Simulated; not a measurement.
# O7S2Ni2, r2SCAN: a self-consistent calculation at fixed positions

Program: an electronic-structure code (development build), plane waves with its own PAW datasets. The cell is a crystal's, with a point defect. It was generated, and needn't be a real material.

## Input

Lengths are in Å, energies in eV and positions fractional. Keys for the starting density, mixing and convergence are left out.

```yaml
crystal:
  lattice:
    - [2.552302, 3.810706, 0.042665]
    - [2.59102, -3.836157, -0.09252]
    - [0.061297, -0.109258, -6.250401]
  atoms:
    - { symbol: O, position: [0.253423, 0.755959, 0.943434] }
    - { symbol: O, position: [0.739811, 0.248169, 0.457867] }
    - { symbol: O, position: [0.240612, 0.747317, 0.553078] }
    - { symbol: S, position: [0.357321, 0.648627, 0.754375] }
    - { symbol: S, position: [0.650432, 0.358665, 0.240554] }
    - { symbol: Ni, position: [0.997108, 0.001418, 0.007599] }
    - { symbol: Ni, position: [0.006134, 0.003857, 0.496967] }
    - { symbol: O, position: [0.73362, 0.773042, 0.746286] }
    - { symbol: O, position: [0.25507, 0.234399, 0.237458] }
    - { symbol: O, position: [0.768675, 0.736434, 0.24002] }
    - { symbol: O, position: [0.229692, 0.274001, 0.750806] }
kpoints:
  mp_grid: { grid: [4, 4, 3], shift: [0.5, 0.5, 0.0] }
magnetization:
  spin_polarized: false
scf:
  occupations: { method: cold, width: 0.1723 }
  lower_state_search: "off"
hamiltonian:
  pseudopotentials: { kind: paw }
  xc: r2scan
total_charge: -1
basis:
  ecutwfc: 500
```

## Result

- Free energy: -17466.0822 eV per cell, -1587.8257 eV per atom (its zero depends on the PAW datasets)
- Energy extrapolated to zero smearing: -17466.0748 eV per cell
- Valence electrons: 91
- k-points at the start of the run: 24
- Spin: not polarised

Electrons near each atom are the smooth valence density's integral over a sphere (radii in Å: O 0.95, S 1.32, Ni 1.38). The spheres may overlap, only waves up to 11 Å⁻¹ are summed, and the values aren't ionic charges.

| Atom | Electrons |
|---|---|
| O 1 | 6.02 |
| O 2 | 5.91 |
| O 3 | 6.01 |
| S 4 | 9.25 |
| S 5 | 7.28 |
| Ni 6 | 18.05 |
| Ni 7 | 18.10 |
| O 8 | 5.87 |
| O 9 | 5.81 |
| O 10 | 5.86 |
| O 11 | 5.86 |

Long-wave Fourier components of the smooth valence density, as its integral over the cell times exp(-iG·r), in electrons:

| h k l | d, Å | Re | Im |
|---|---|---|---|
| 0 0 1 | 6.247 | -4.35 | 1.14 |
| 0 1 0 | 4.285 | 26.5 | 4.66 |
| 1 0 0 | 4.248 | 26.8 | -5.31 |
| 1 -1 0 | 3.821 | 32.4 | 0.55 |
| 0 1 1 | 3.594 | -9.26 | 3.63 |
| 1 0 -1 | 3.518 | -9.30 | -2.67 |
| 1 0 1 | 3.507 | 8.92 | -5.07 |
| 0 1 -1 | 3.477 | 9.06 | 5.38 |
| 1 -1 -1 | 3.312 | 14.1 | 3.69 |
| 1 -1 1 | 3.210 | -3.79 | -2.22 |
| 0 0 2 | 3.123 | 15.7 | -0.12 |
| 1 1 0 | 2.571 | 24.5 | -0.35 |
| 0 1 2 | 2.568 | 28.8 | 1.77 |
| 1 0 -2 | 2.521 | 27.5 | -2.03 |

This state isn't known to be the ground state.
